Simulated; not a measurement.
# Ag3Yb3Ge3, RPBE +U: a self-consistent calculation at fixed positions

Program: an electronic-structure code (development build), plane waves with its own PAW datasets. The cell is a known structure type with other elements put in, at an estimated volume. It was generated, and needn't be a real material.

## Input

Lengths are in Å, energies in eV and positions fractional. Keys for the starting density, mixing and convergence are left out.

```yaml
crystal:
  lattice:
    - [3.4833043, 6.03325516, 0.0]
    - [-3.4833043, 6.03325516, 0.0]
    - [0.0, 0.0, 4.11866162]
  atoms:
    - { symbol: Ag, position: [0.3333, 0.3334, 0.5] }
    - { symbol: Ag, position: [0.6667, 0.6666, 0.5] }
    - { symbol: Ag, position: [0.0, 0.0, 0.0] }
    - { symbol: Yb, position: [0.5845, 0.4155, 0.0] }
    - { symbol: Yb, position: [0.4155, 0.0, 0.0] }
    - { symbol: Yb, position: [0.0, 0.5845, 0.0] }
    - { symbol: Ge, position: [0.2471, 0.7529, 0.5] }
    - { symbol: Ge, position: [0.7529, 0.0, 0.5] }
    - { symbol: Ge, position: [0.0, 0.2471, 0.5] }
kpoints:
  mp_grid: { grid: [3, 3, 5], shift: [0.0, 0.0, 0.0] }
magnetization:
  spin_polarized: false
scf:
  occupations: { method: fermi_dirac }
hamiltonian:
  pseudopotentials: { kind: paw }
  xc: rpbe
  hubbard:
    projectors: all-electron-ortho-atomic
    sites: [{ species: Yb, l: f, u: 7.05, j: 0.43 }]
basis:
  ecutwfc: 420
```

## Result

- Free energy: -77119.7944 eV per cell, -8568.8660 eV per atom (its zero depends on the PAW datasets)
- Energy extrapolated to zero smearing: -77119.7343 eV per cell
- Valence electrons: 171
- k-points at the start of the run: 12
- Spin: not polarised

Electrons near each atom are the smooth valence density's integral over a sphere (radii in Å: Ag 1.40, Yb 1.40, Ge 1.40). The spheres may overlap, only waves up to 11 Å⁻¹ are summed, and the values aren't ionic charges.

| Atom | Electrons |
|---|---|
| Ag 1 | 18.36 |
| Ag 2 | 18.36 |
| Ag 3 | 18.37 |
| Yb 4 | 22.25 |
| Yb 5 | 22.25 |
| Yb 6 | 22.25 |
| Ge 7 | 12.94 |
| Ge 8 | 12.94 |
| Ge 9 | 12.94 |

Eigenvalues of the Hubbard occupation matrices (for one spin):

- Yb 4 4f: 0.99 0.99 0.99 1.00 1.00 1.00 1.00
- Yb 5 4f: 0.99 0.99 0.99 1.00 1.00 1.00 1.00
- Yb 6 4f: 0.99 0.99 0.99 1.00 1.00 1.00 1.00

Long-wave Fourier components of the smooth valence density, as its integral over the cell times exp(-iG·r), in electrons:

| h k l | d, Å | Re | Im |
|---|---|---|---|
| 0 1 0 | 6.033 | -2.55 | 0.00 |
| 1 1 0 | 6.033 | -2.53 | 0.00 |
| 1 0 0 | 6.033 | -2.53 | 0.00 |
| 0 0 1 | 4.119 | 8.84 | 0.00 |
| 1 2 0 | 3.483 | 9.39 | -13.2 |
| 1 -1 0 | 3.483 | 9.39 | -13.2 |
| 2 1 0 | 3.483 | 9.39 | 13.2 |
| 0 1 1 | 3.402 | 3.90 | 0.00 |
| 0 1 -1 | 3.402 | 3.90 | 0.00 |
| 1 0 1 | 3.402 | 3.89 | 0.00 |
| 1 0 -1 | 3.402 | 3.89 | 0.00 |
| 1 1 1 | 3.402 | 3.89 | 0.00 |
| 1 1 -1 | 3.402 | 3.89 | 0.00 |
| 0 2 0 | 3.017 | 23.0 | 0.00 |

This state isn't known to be the ground state.
